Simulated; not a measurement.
# PbAuDy, PBE: a self-consistent calculation at fixed positions

Program: an electronic-structure code (development build), plane waves with its own PAW datasets. The cell is a known structure type with other elements put in, at an estimated volume. It was generated, and needn't be a real material.

## Input

Lengths are in Å, energies in eV and positions fractional. Keys for the starting density, mixing and convergence are left out.

```yaml
crystal:
  lattice:
    - [0.0, 3.353461, 3.353461]
    - [3.353461, 0.0, 3.353461]
    - [3.353461, 3.353461, 0.0]
  atoms:
    - { symbol: Pb, position: [0.0, 0.0, 0.0] }
    - { symbol: Au, position: [0.25, 0.25, 0.25] }
    - { symbol: Dy, position: [0.5, 0.5, 0.5] }
kpoints:
  mp_grid: { grid: [5, 5, 5], shift: [0.0, 0.0, 0.0] }
magnetization:
  spin_polarized: false
scf:
  occupations: { method: fermi_dirac, width: 0.0102 }
  lower_state_search: "off"
hamiltonian:
  pseudopotentials: { kind: paw }
  xc: pbe
basis:
  ecutwfc: 420
```

## Result

- Free energy: -35658.7297 eV per cell, -11886.2432 eV per atom (its zero depends on the PAW datasets)
- Energy extrapolated to zero smearing: -35658.7191 eV per cell
- Valence electrons: 53
- k-points at the start of the run: 10
- Spin: not polarised

Electrons near each atom are the smooth valence density's integral over a sphere (radii in Å: Pb 1.40, Au 1.40, Dy 1.40). The spheres may overlap, only waves up to 11 Å⁻¹ are summed, and the values aren't ionic charges.

| Atom | Electrons |
|---|---|
| Pb 1 | 12.17 |
| Au 2 | 18.03 |
| Dy 3 | 17.95 |

Long-wave Fourier components of the smooth valence density, as its integral over the cell times exp(-iG·r), in electrons:

| h k l | d, Å | Re | Im |
|---|---|---|---|
| 0 0 1 | 3.872 | -5.38 | -14.1 |
| 0 1 0 | 3.872 | -5.38 | -14.1 |
| 1 0 0 | 3.872 | -5.38 | -14.1 |
| 1 1 1 | 3.872 | -5.38 | 14.1 |
| 0 1 1 | 3.353 | 9.16 | 0.00 |
| 1 0 1 | 3.353 | 9.16 | 0.00 |
| 1 1 0 | 3.353 | 9.16 | 0.00 |
| 0 1 -1 | 2.371 | 25.1 | 0.00 |
| 1 0 -1 | 2.371 | 25.1 | 0.00 |
| 1 1 2 | 2.371 | 25.1 | 0.00 |
| 1 2 1 | 2.371 | 25.1 | 0.00 |
| 1 -1 0 | 2.371 | 25.1 | 0.00 |
| 2 1 1 | 2.371 | 25.1 | 0.00 |
| 0 1 2 | 2.022 | -4.50 | 7.07 |

A later search on this cell and these settings reached a state 6.9 meV per atom lower, so the state above isn't the ground state.
